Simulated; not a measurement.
# F2, LDA: a self-consistent calculation at fixed positions

Program: an electronic-structure code (development build), plane waves with its own PAW datasets. The system is an isolated atom, molecule or cluster in a periodic box.

## Input

Lengths are in Å, energies in eV and positions fractional. Keys for the starting density, mixing and convergence are left out.

```yaml
crystal:
  lattice:
    - [10.142537, 0.0, 0.0]
    - [0.0, 9.08, 0.0]
    - [0.0, 0.0, 12.386005]
  atoms:
    - { symbol: F, position: [0.366469, 0.602607, 0.205138] }
    - { symbol: F, position: [0.381383, 0.683166, 0.282069] }
kpoints:
  mp_grid: { grid: [1, 1, 1], shift: [0.0, 0.0, 0.0] }
magnetization:
  spin_polarized: false
scf:
  occupations: { method: fermi_dirac }
  lower_state_search: "off"
hamiltonian:
  pseudopotentials: { kind: paw }
  xc: lda
basis:
  ecutwfc: 420
```

## Result

- Free energy: -1580.5271 eV per cell, -790.2635 eV per atom (its zero depends on the PAW datasets)
- Energy extrapolated to zero smearing: -1580.5271 eV per cell
- Valence electrons: 14
- k-points at the start of the run: 1
- Spin: not polarised

Electrons near each atom are the smooth valence density's integral over a sphere (radii in Å: F 0.96). The spheres may overlap, only waves up to 11 Å⁻¹ are summed, and the values aren't ionic charges.

| Atom | Electrons |
|---|---|
| F 1 | 7.12 |
| F 2 | 7.12 |

Long-wave Fourier components of the smooth valence density, as its integral over the cell times exp(-iG·r), in electrons:

| h k l | d, Å | Re | Im |
|---|---|---|---|
| 0 0 1 | 12.386 | 0.54 | -13.3 |
| 1 0 0 | 10.143 | -9.56 | -9.69 |
| 0 1 0 | 9.080 | -8.17 | 10.2 |
| 1 0 1 | 7.847 | -9.49 | 8.64 |
| 1 0 -1 | 7.847 | 8.97 | -9.59 |
| 0 1 1 | 7.323 | 8.85 | 7.66 |
| 0 1 -1 | 7.323 | -10.7 | -7.86 |
| 1 1 0 | 6.765 | 12.5 | -1.33 |
| 1 -1 0 | 6.765 | -1.53 | 12.8 |
| 0 0 2 | 6.193 | -11.5 | -0.93 |
| 1 1 1 | 5.937 | -0.72 | -11.1 |
| 1 1 -1 | 5.937 | 1.88 | 12.8 |
| 1 -1 1 | 5.937 | 12.8 | 2.05 |
| 1 -1 -1 | 5.937 | -11.6 | -0.92 |

This state isn't known to be the ground state.
